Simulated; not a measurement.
# InP, PBE with spin-orbit coupling: a self-consistent calculation at fixed positions

Program: an electronic-structure code (development build), plane waves with its own PAW datasets. The cell matches entry 1010146 of the Crystallography Open Database, at 1.025 times its volume per atom.

## Input

Lengths are in Å, energies in eV and positions fractional. Keys for the starting density, mixing and convergence are left out.

```yaml
crystal:
  lattice:
    - [0.0, 2.954347, 2.954347]
    - [2.954347, 0.0, 2.954347]
    - [2.954347, 2.954347, 0.0]
  atoms:
    - { symbol: In, position: [0.0, 0.0, 0.0] }
    - { symbol: P, position: [0.25, 0.25, 0.25] }
kpoints:
  mp_grid: { grid: [5, 5, 5], shift: [0.0, 0.0, 0.0] }
magnetization:
  noncollinear: true
  spin_orbit: true
scf:
  occupations: { method: fermi_dirac, width: 0.139 }
hamiltonian:
  pseudopotentials: { kind: paw_fr }
  xc: pbe
basis:
  ecutwfc: 420
```

## Result

- Free energy: -6355.8939 eV per cell, -3177.9470 eV per atom (its zero depends on the PAW datasets)
- Energy extrapolated to zero smearing: -6355.8921 eV per cell
- Valence electrons: 18
- k-points at the start of the run: 10
- Spin: spinor wavefunctions, with every site's spin moment under 0.01 μB

Electrons near each atom are the smooth valence density's integral over a sphere (radii in Å: In 1.40, P 1.39). The spheres may overlap, only waves up to 11 Å⁻¹ are summed, and the values aren't ionic charges.

| Atom | Electrons |
|---|---|
| In 1 | 11.55 |
| P 2 | 4.57 |

Long-wave Fourier components of the smooth valence density, as its integral over the cell times exp(-iG·r), in electrons:

| h k l | d, Å | Re | Im |
|---|---|---|---|
| 1 1 1 | 3.411 | 8.35 | 2.34 |
| 0 0 1 | 3.411 | 8.35 | -2.34 |
| 0 1 0 | 3.411 | 8.35 | -2.34 |
| 1 0 0 | 3.411 | 8.35 | -2.34 |
| 0 1 1 | 2.954 | 5.71 | 0.00 |
| 1 0 1 | 2.954 | 5.71 | 0.00 |
| 1 1 0 | 2.954 | 5.71 | 0.00 |
| 1 2 1 | 2.089 | 5.48 | 0.00 |
| 2 1 1 | 2.089 | 5.48 | 0.00 |
| 0 1 -1 | 2.089 | 5.48 | 0.00 |
| 1 0 -1 | 2.089 | 5.48 | 0.00 |
| 1 1 2 | 2.089 | 5.48 | 0.00 |
| 1 -1 0 | 2.089 | 5.48 | 0.00 |
| 0 1 2 | 1.782 | 3.92 | -0.01 |

This state isn't known to be the ground state.
